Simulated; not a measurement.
# Pt3In, a composed functional: a self-consistent calculation at fixed positions

Program: an electronic-structure code (development build), plane waves with its own PAW datasets. The cell is a known structure type with other elements put in, then strained and with its atoms displaced. It was generated, and needn't be a real material.

## Input

Lengths are in Å, energies in eV and positions fractional. Keys for the starting density, mixing and convergence are left out.

```yaml
crystal:
  lattice:
    - [4.015528, 0.025966, -0.103442]
    - [0.025966, 4.072451, 0.025884]
    - [-0.103442, 0.025884, 4.308378]
  atoms:
    - { symbol: Pt, position: [0.003943, 0.515703, 0.522956] }
    - { symbol: Pt, position: [0.506241, 0.000224, 0.505784] }
    - { symbol: Pt, position: [0.505649, 0.510946, 0.986367] }
    - { symbol: In, position: [0.997358, 0.98669, 0.007346] }
kpoints:
  mp_grid: { grid: [3, 3, 3], shift: [0, 0, 0] }
magnetization:
  spin_polarized: false
scf:
  occupations: { method: fermi_dirac, width: 0.0163 }
hamiltonian:
  pseudopotentials: { kind: paw }
  xc:
    exchange: pbe
    correlation: pbe
    exx: { coeff: 0.163, omega: 0.175 }
basis:
  ecutwfc: 420
```

## Result

The hybrid ran on the mesh above. Its free energy and density were then corrected to a 5×5×4 mesh, by adding the change that a PBE run showed between the two meshes.

- Free energy: -43174.9225 eV per cell, -10793.7306 eV per atom (its zero depends on the PAW datasets)
- Valence electrons: 67
- k-points at the start of the run: 14
- Spin: not polarised

Electrons near each atom are the smooth valence density's integral over a sphere (radii in Å: Pt 1.40, In 1.40). The spheres may overlap, only waves up to 11 Å⁻¹ are summed, and the values aren't ionic charges.

| Atom | Electrons |
|---|---|
| Pt 1 | 16.91 |
| Pt 2 | 16.92 |
| Pt 3 | 16.92 |
| In 4 | 11.49 |

Long-wave Fourier components of the smooth valence density, as its integral over the cell times exp(-iG·r), in electrons:

| h k l | d, Å | Re | Im |
|---|---|---|---|
| 0 0 1 | 4.304 | -4.22 | 3.26 |
| 0 1 0 | 4.072 | -4.11 | 3.04 |
| 1 0 0 | 4.012 | -4.16 | 0.83 |
| 1 0 -1 | 3.010 | -3.21 | 0.46 |
| 0 1 1 | 2.977 | -3.65 | -2.08 |
| 0 1 -1 | 2.939 | -3.22 | 2.72 |
| 1 1 0 | 2.877 | -3.20 | 1.36 |
| 1 0 1 | 2.864 | -3.05 | 0.24 |
| 1 -1 0 | 2.839 | -3.12 | -0.51 |
| 1 1 -1 | 2.422 | 31.5 | -0.59 |
| 1 -1 -1 | 2.420 | 31.4 | 1.27 |
| 1 1 1 | 2.363 | 30.3 | -2.66 |
| 1 -1 1 | 2.323 | 29.8 | -0.86 |
| 0 0 2 | 2.152 | 26.4 | -1.82 |

This state isn't known to be the ground state.
